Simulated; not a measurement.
# AgMgSb, r2SCAN: a self-consistent calculation at fixed positions

Program: an electronic-structure code (development build), plane waves with its own PAW datasets. The cell matches entry 1543079 of the Crystallography Open Database, at 0.978 times its volume per atom.

## Input

Lengths are in Å, energies in eV and positions fractional. Keys for the starting density, mixing and convergence are left out.

```yaml
crystal:
  lattice:
    - [0.0, 3.325088, 3.325088]
    - [3.325088, 0.0, 3.325088]
    - [3.325088, 3.325088, 0.0]
  atoms:
    - { symbol: Ag, position: [0.25, 0.25, 0.25] }
    - { symbol: Mg, position: [0.5, 0.5, 0.5] }
    - { symbol: Sb, position: [0.0, 0.0, 0.0] }
kpoints:
  mp_grid: { grid: [5, 5, 5], shift: [0.0, 0.0, 0.0] }
magnetization:
  spin_polarized: false
scf:
  occupations: { method: fermi_dirac }
  lower_state_search: "off"
hamiltonian:
  pseudopotentials: { kind: paw }
  xc: r2scan
basis:
  ecutwfc: 500
```

## Result

- Free energy: -16030.1818 eV per cell, -5343.3939 eV per atom (its zero depends on the PAW datasets)
- Energy extrapolated to zero smearing: -16030.1722 eV per cell
- Valence electrons: 44
- k-points at the start of the run: 10
- Spin: not polarised

Electrons near each atom are the smooth valence density's integral over a sphere (radii in Å: Ag 1.40, Mg 1.40, Sb 1.40). The spheres may overlap, only waves up to 11 Å⁻¹ are summed, and the values aren't ionic charges.

| Atom | Electrons |
|---|---|
| Ag 1 | 18.14 |
| Mg 2 | 8.72 |
| Sb 3 | 13.10 |

Long-wave Fourier components of the smooth valence density, as the integral over the cell of the density times exp(-iG·r), in electrons:

| h k l | d, Å | Re | Im |
|---|---|---|---|
| 0 1 0 | 3.840 | 2.89 | -14.6 |
| 1 0 0 | 3.840 | 2.89 | -14.6 |
| 0 0 1 | 3.840 | 2.89 | -14.6 |
| 1 1 1 | 3.840 | 2.89 | 14.6 |
| 1 1 0 | 3.325 | 3.42 | 0.00 |
| 0 1 1 | 3.325 | 3.42 | 0.00 |
| 1 0 1 | 3.325 | 3.42 | 0.00 |
| 0 1 -1 | 2.351 | 23.4 | 0.00 |
| 1 0 -1 | 2.351 | 23.4 | 0.00 |
| 1 2 1 | 2.351 | 23.4 | 0.00 |
| 1 -1 0 | 2.351 | 23.4 | 0.00 |
| 2 1 1 | 2.351 | 23.4 | 0.00 |
| 1 1 2 | 2.351 | 23.4 | 0.00 |
| 0 2 1 | 2.005 | 0.06 | 8.31 |

This state isn't known to be the ground state.
